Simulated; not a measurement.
# Si2Os2Nd, a composed functional: a self-consistent calculation at fixed positions

Program: an electronic-structure code (development build), plane waves with its own PAW datasets. The cell is a slab in vacuum. It was generated, and needn't be a real material.

## Input

Lengths are in Å, energies in eV and positions fractional. Keys for the starting density, mixing and convergence are left out.

```yaml
crystal:
  lattice:
    - [4.154991, 0.0, 0.0]
    - [0.197783, 4.273709, 0.0]
    - [0.0, 0.0, 20.67287036]
  atoms:
    - { symbol: Si, position: [0.562664, 0.552721, 0.47276609] }
    - { symbol: Si, position: [0.051747, 0.036969, 0.5888331] }
    - { symbol: Os, position: [0.055404, 0.533922, 0.53513318] }
    - { symbol: Os, position: [0.56298, 0.043723, 0.53264101] }
    - { symbol: Nd, position: [0.063042, 0.045648, 0.4111669] }
kpoints:
  mp_grid: { grid: [4, 4, 1], shift: [0.5, 0.5, 0.0] }
magnetization:
  spin_polarized: false
scf:
  occupations: { method: fermi_dirac, width: 0.0242 }
  lower_state_search: "off"
hamiltonian:
  pseudopotentials: { kind: paw }
  xc: { exchange: { slater: 0.17, pbe: 0.83 }, correlation: pbesol }
efield:
  axis: 3
  dipole_correction: true
  amplitude: -0.084
basis:
  ecutwfc: 420
```

## Result

- Free energy: -31237.0991 eV per cell, -6247.4198 eV per atom (its zero depends on the PAW datasets)
- Energy extrapolated to zero smearing: -31237.0582 eV per cell
- Valence electrons: 54
- k-points at the start of the run: 8
- Spin: not polarised

Electrons near each atom are the smooth valence density's integral over a sphere (radii in Å: Si 1.40, Os 1.40, Nd 1.40). The spheres may overlap, only waves up to 11 Å⁻¹ are summed, and the values aren't ionic charges.

| Atom | Electrons |
|---|---|
| Si 1 | 3.76 |
| Si 2 | 3.79 |
| Os 3 | 14.94 |
| Os 4 | 14.97 |
| Nd 5 | 11.48 |

Long-wave Fourier components of the smooth valence density, as its integral over the cell times exp(-iG·r), in electrons:

| h k l | d, Å | Re | Im |
|---|---|---|---|
| 0 0 1 | 20.673 | -49.7 | 0.88 |
| 0 0 2 | 10.336 | 38.4 | -3.00 |
| 0 0 3 | 6.891 | -24.3 | 6.76 |
| 0 0 4 | 5.168 | 11.4 | -11.6 |
| 0 1 0 | 4.274 | 8.48 | -3.05 |
| 0 1 1 | 4.185 | -7.76 | -0.76 |
| 0 1 -1 | 4.185 | -6.05 | 5.92 |
| 1 0 0 | 4.151 | 8.32 | -2.72 |
| 0 0 5 | 4.135 | -2.33 | 16.3 |
| 1 0 1 | 4.069 | -8.12 | -0.63 |
| 1 0 -1 | 4.069 | -5.40 | 4.85 |
| 0 1 2 | 3.949 | 4.23 | 4.15 |
| 0 1 -2 | 3.949 | 1.49 | -6.88 |
| 1 0 2 | 3.852 | 4.98 | 3.90 |

This state isn't known to be the ground state.
